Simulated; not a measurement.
# Pd4Mg2, r2SCAN +U: a self-consistent calculation at fixed positions

Program: an electronic-structure code (development build), plane waves with its own PAW datasets. The cell is a known structure type with other elements put in, at an estimated volume. It was generated, and needn't be a real material.

## Input

Lengths are in Å, energies in eV and positions fractional. Keys for the starting density, mixing and convergence are left out.

```yaml
crystal:
  lattice:
    - [0.0, 3.473092, 3.473092]
    - [3.473092, 0.0, 3.473092]
    - [3.473092, 3.473092, 0.0]
  atoms:
    - { symbol: Pd, position: [0.625, 0.625, 0.625] }
    - { symbol: Pd, position: [0.125, 0.625, 0.625] }
    - { symbol: Pd, position: [0.625, 0.625, 0.125] }
    - { symbol: Pd, position: [0.625, 0.125, 0.625] }
    - { symbol: Mg, position: [0.0, 0.0, 0.0] }
    - { symbol: Mg, position: [0.25, 0.25, 0.25] }
kpoints:
  mp_grid: { grid: [5, 5, 5], shift: [0.0, 0.0, 0.0] }
magnetization:
  spin_polarized: false
scf:
  occupations: { method: fermi_dirac }
  lower_state_search: "off"
hamiltonian:
  pseudopotentials: { kind: paw }
  xc: r2scan
  hubbard:
    projectors: all-electron-ortho-atomic
    sites: [{ species: Pd, l: d, u_eff: 1.89 }]
basis:
  ecutwfc: 500
```

## Result

- Free energy: -31794.9082 eV per cell, -5299.1514 eV per atom (its zero depends on the PAW datasets)
- Energy extrapolated to zero smearing: -31794.8576 eV per cell
- Valence electrons: 92
- k-points at the start of the run: 10
- Spin: not polarised

Electrons near each atom are the smooth valence density's integral over a sphere (radii in Å: Pd 1.40, Mg 1.40). The spheres may overlap, only waves up to 11 Å⁻¹ are summed, and the values aren't ionic charges.

| Atom | Electrons |
|---|---|
| Pd 1 | 17.96 |
| Pd 2 | 17.96 |
| Pd 3 | 17.96 |
| Pd 4 | 17.96 |
| Mg 5 | 9.10 |
| Mg 6 | 9.10 |

Eigenvalues of the Hubbard occupation matrices (for one spin):

- Pd 1 4d: 0.95 0.95 0.96 0.98 0.98
- Pd 2 4d: 0.95 0.95 0.96 0.98 0.98
- Pd 3 4d: 0.95 0.95 0.96 0.98 0.98
- Pd 4 4d: 0.95 0.95 0.96 0.98 0.98

Long-wave Fourier components of the smooth valence density, as the integral over the cell of the density times exp(-iG·r), in electrons:

| h k l | d, Å | Re | Im |
|---|---|---|---|
| 0 0 1 | 4.010 | -11.9 | 11.9 |
| 0 1 0 | 4.010 | -11.9 | 11.9 |
| 1 0 0 | 4.010 | -11.9 | 11.9 |
| 1 1 1 | 4.010 | -11.9 | -11.9 |
| 0 1 -1 | 2.456 | 12.8 | 0.00 |
| 1 0 -1 | 2.456 | 12.8 | 0.00 |
| 1 1 2 | 2.456 | 12.8 | 0.00 |
| 1 2 1 | 2.456 | 12.8 | 0.00 |
| 1 -1 0 | 2.456 | 12.8 | 0.00 |
| 2 1 1 | 2.456 | 12.8 | 0.00 |
| 0 1 2 | 2.094 | 17.2 | 17.2 |
| 0 2 1 | 2.094 | 17.2 | 17.2 |
| 1 0 2 | 2.094 | 17.2 | 17.2 |
| 1 2 2 | 2.094 | 17.2 | -17.2 |

This state isn't known to be the ground state.
